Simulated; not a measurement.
# Al2HgSe4, PBE: a self-consistent calculation at fixed positions

Program: an electronic-structure code (development build), plane waves with its own PAW datasets. The cell matches entry 1537368 of the Crystallography Open Database, at 0.990 times its volume per atom.

## Input

Lengths are in Å, energies in eV and positions fractional. Keys for the starting density, mixing and convergence are left out.

```yaml
crystal:
  lattice:
    - [0.0, 5.689128, 0.0]
    - [5.689128, 0.0, 0.0]
    - [2.844564, 2.844564, -5.352246]
  atoms:
    - { symbol: Al, position: [0.75, 0.25, 0.5] }
    - { symbol: Hg, position: [0.0, 0.0, 0.0] }
    - { symbol: Se, position: [0.403, 0.413, 0.724] }
    - { symbol: Se, position: [0.587, 0.127, 0.276] }
    - { symbol: Se, position: [0.873, 0.863, 0.724] }
    - { symbol: Se, position: [0.137, 0.597, 0.276] }
    - { symbol: Al, position: [0.5, 0.5, 0.0] }
kpoints:
  mp_grid: { grid: [4, 4, 4], shift: [0.0, 0.0, 0.5] }
magnetization:
  spin_polarized: false
scf:
  occupations: { method: fermi_dirac }
  lower_state_search: "off"
hamiltonian:
  pseudopotentials: { kind: paw }
  xc: pbe
basis:
  ecutwfc: 420
```

## Result

- Free energy: -36769.4532 eV per cell, -5252.7790 eV per atom (its zero depends on the PAW datasets)
- Energy extrapolated to zero smearing: -36769.4532 eV per cell
- Valence electrons: 90
- k-points at the start of the run: 12
- Spin: not polarised

Electrons near each atom are the smooth valence density's integral over a sphere (radii in Å: Al 1.40, Hg 1.40, Se 1.40). The spheres may overlap, only waves up to 11 Å⁻¹ are summed, and the values aren't ionic charges.

| Atom | Electrons |
|---|---|
| Al 1 | 2.31 |
| Hg 2 | 18.65 |
| Se 3 | 15.19 |
| Se 4 | 15.19 |
| Se 5 | 15.19 |
| Se 6 | 15.19 |
| Al 7 | 2.39 |

Long-wave Fourier components of the smooth valence density, as its integral over the cell times exp(-iG·r), in electrons:

| h k l | d, Å | Re | Im |
|---|---|---|---|
| 0 0 1 | 5.352 | 7.84 | 0.00 |
| 0 1 0 | 5.024 | 10.6 | -0.23 |
| 0 1 1 | 5.024 | 10.6 | 0.23 |
| 1 0 0 | 5.024 | 10.6 | 0.23 |
| 1 0 1 | 5.024 | 10.6 | -0.23 |
| 1 1 1 | 4.023 | 15.8 | 0.00 |
| 1 -1 0 | 4.023 | 15.8 | 0.00 |
| 1 1 0 | 3.216 | 14.3 | 44.3 |
| 1 1 2 | 3.216 | 14.3 | -44.3 |
| 1 -1 1 | 3.216 | 14.3 | 44.3 |
| 1 -1 -1 | 3.216 | 14.3 | -44.3 |
| 0 1 2 | 3.023 | 16.8 | -1.05 |
| 0 1 -1 | 3.023 | 16.8 | 1.05 |
| 1 0 2 | 3.023 | 16.8 | 1.05 |

This state isn't known to be the ground state.
